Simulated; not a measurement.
# ZrTeIn2FeOs2, r2SCAN: a self-consistent calculation at fixed positions

Program: an electronic-structure code (development build), plane waves with its own PAW datasets. The cell is a stack of two films. It was generated, and needn't be a real material.

## Input

Lengths are in Å, energies in eV and positions fractional. Keys for the starting density, mixing and convergence are left out.

```yaml
crystal:
  lattice:
    - [3.870519, -0.031281, 0.00815]
    - [0.031669, -3.968112, 0.020651]
    - [0.018136, -0.045393, 8.65847]
  atoms:
    - { symbol: Zr, position: [0.612151, 0.376967, 0.116744] }
    - { symbol: Te, position: [0.111838, 0.888368, 0.2162] }
    - { symbol: In, position: [0.116455, 0.302337, 0.439571] }
    - { symbol: In, position: [0.61432, 0.836061, 0.737929] }
    - { symbol: Fe, position: [0.146, 0.324358, 0.906384] }
    - { symbol: Os, position: [0.142122, 0.802587, 0.593687] }
    - { symbol: Os, position: [0.664377, 0.310475, 0.604194] }
kpoints:
  mp_grid: { grid: [5, 5, 2], shift: [0.0, 0.5, 0.5] }
magnetization:
  spin_polarized: false
scf:
  occupations: { method: fermi_dirac, width: 0.0582 }
  lower_state_search: "off"
hamiltonian:
  pseudopotentials: { kind: paw }
  xc: r2scan
basis:
  ecutwfc: 500
```

## Result

- Free energy: -49681.5430 eV per cell, -7097.3633 eV per atom (its zero depends on the PAW datasets)
- Energy extrapolated to zero smearing: -49681.4993 eV per cell
- Valence electrons: 102
- k-points at the start of the run: 25
- Spin: not polarised

Electrons near each atom are the smooth valence density's integral over a sphere (radii in Å: Zr 1.40, Te 1.40, In 1.40, Fe 1.40, Os 1.40). The spheres may overlap, only waves up to 11 Å⁻¹ are summed, and the values aren't ionic charges.

| Atom | Electrons |
|---|---|
| Zr 1 | 10.08 |
| Te 2 | 14.38 |
| In 3 | 12.56 |
| In 4 | 12.73 |
| Fe 5 | 15.32 |
| Os 6 | 15.59 |
| Os 7 | 15.63 |

Long-wave Fourier components of the smooth valence density, as its integral over the cell times exp(-iG·r), in electrons:

| h k l | d, Å | Re | Im |
|---|---|---|---|
| 0 0 1 | 8.658 | -12.4 | 11.7 |
| 0 0 2 | 4.329 | 0.49 | -18.4 |
| 0 1 0 | 3.968 | -1.42 | -10.3 |
| 1 0 0 | 3.870 | 11.9 | -11.9 |
| 0 1 1 | 3.621 | -4.70 | -7.88 |
| 0 1 -1 | 3.593 | -3.91 | -2.32 |
| 1 0 1 | 3.539 | -9.59 | -10.5 |
| 1 0 -1 | 3.528 | 4.43 | 6.81 |
| 0 1 2 | 2.940 | -0.85 | -25.4 |
| 0 1 -2 | 2.910 | -27.3 | -14.8 |
| 1 0 2 | 2.891 | 20.6 | 4.70 |
| 0 0 3 | 2.886 | -7.08 | 16.7 |
| 1 0 -2 | 2.879 | -8.14 | -18.0 |
| 1 1 0 | 2.793 | 6.85 | -3.04 |

This state isn't known to be the ground state.
